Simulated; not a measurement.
# Ag8Sr8, r2SCAN: a self-consistent calculation at fixed positions

Program: an electronic-structure code (development build), plane waves with its own PAW datasets. The cell is a slab in vacuum. It was generated, and needn't be a real material.

## Input

Lengths are in Å, energies in eV and positions fractional. Keys for the starting density, mixing and convergence are left out.

```yaml
crystal:
  lattice:
    - [4.906219, 0.0, 0.0]
    - [-0.003672, -6.547161, 0.0]
    - [0.0, 0.0, 33.68813153]
  atoms:
    - { symbol: Ag, position: [0.186769, 0.721782, 0.36655026] }
    - { symbol: Ag, position: [0.810498, 0.241549, 0.50922743] }
    - { symbol: Ag, position: [0.201342, 0.752356, 0.61207676] }
    - { symbol: Ag, position: [0.756801, 0.244454, 0.74768562] }
    - { symbol: Sr, position: [0.216534, 0.490443, 0.45775599] }
    - { symbol: Sr, position: [0.840445, 0.991155, 0.42466867] }
    - { symbol: Sr, position: [0.213243, 0.031569, 0.71364537] }
    - { symbol: Sr, position: [0.719203, 0.52685, 0.67710072] }
    - { symbol: Sr, position: [0.275715, 0.200328, 0.32846251] }
    - { symbol: Sr, position: [0.713174, 0.774275, 0.54404569] }
    - { symbol: Sr, position: [0.310727, 0.199979, 0.58200568] }
    - { symbol: Sr, position: [0.791947, 0.754709, 0.28569298] }
    - { symbol: Ag, position: [0.179035, 0.961483, 0.49703396] }
    - { symbol: Ag, position: [0.751128, 0.476355, 0.39271606] }
    - { symbol: Ag, position: [0.285568, 0.496548, 0.25231438] }
    - { symbol: Ag, position: [0.748586, 0.019816, 0.64380654] }
kpoints:
  mp_grid: { grid: [4, 3, 1], shift: [0.5, 0.5, 0.0] }
magnetization:
  spin_polarized: false
scf:
  occupations: { method: fermi_dirac, width: 0.0429 }
  lower_state_search: "off"
hamiltonian:
  pseudopotentials: { kind: paw }
  xc: r2scan
efield:
  axis: 3
  dipole_correction: true
  amplitude: 0.007
basis:
  ecutwfc: 500
```

## Result

- Free energy: -89271.6605 eV per cell, -5579.4788 eV per atom (its zero depends on the PAW datasets)
- Energy extrapolated to zero smearing: -89271.6269 eV per cell
- Valence electrons: 232
- k-points at the start of the run: 6
- Spin: not polarised

Electrons near each atom are the smooth valence density's integral over a sphere (radii in Å: Ag 1.40, Sr 1.40). The spheres may overlap, only waves up to 11 Å⁻¹ are summed, and the values aren't ionic charges.

| Atom | Electrons |
|---|---|
| Ag 1 | 18.02 |
| Ag 2 | 18.09 |
| Ag 3 | 18.00 |
| Ag 4 | 18.06 |
| Sr 5 | 7.99 |
| Sr 6 | 8.00 |
| Sr 7 | 7.98 |
| Sr 8 | 7.95 |
| Sr 9 | 7.93 |
| Sr 10 | 7.99 |
| Sr 11 | 7.97 |
| Sr 12 | 7.94 |
| Ag 13 | 18.14 |
| Ag 14 | 18.00 |
| Ag 15 | 18.00 |
| Ag 16 | 18.01 |

Long-wave Fourier components of the smooth valence density, as its integral over the cell times exp(-iG·r), in electrons:

| h k l | d, Å | Re | Im |
|---|---|---|---|
| 0 0 1 | 33.688 | -142 | 2.60 |
| 0 0 2 | 16.844 | -0.69 | -1.58 |
| 0 0 3 | 11.229 | 29.8 | -2.31 |
| 0 0 4 | 8.422 | 10.7 | 4.52 |
| 0 0 5 | 6.738 | -8.15 | -1.56 |
| 0 1 0 | 6.547 | 4.52 | -0.88 |
| 0 1 1 | 6.427 | 7.54 | 35.2 |
| 0 1 -1 | 6.427 | -37.8 | -49.7 |
| 0 1 2 | 6.102 | 21.7 | -25.9 |
| 0 1 -2 | 6.102 | 24.5 | 37.8 |
| 0 1 3 | 5.656 | -32.8 | 27.1 |
| 0 1 -3 | 5.656 | 14.8 | 21.1 |
| 0 0 6 | 5.615 | -7.24 | -5.07 |
| 0 1 4 | 5.169 | 9.82 | -47.1 |

This state isn't known to be the ground state.
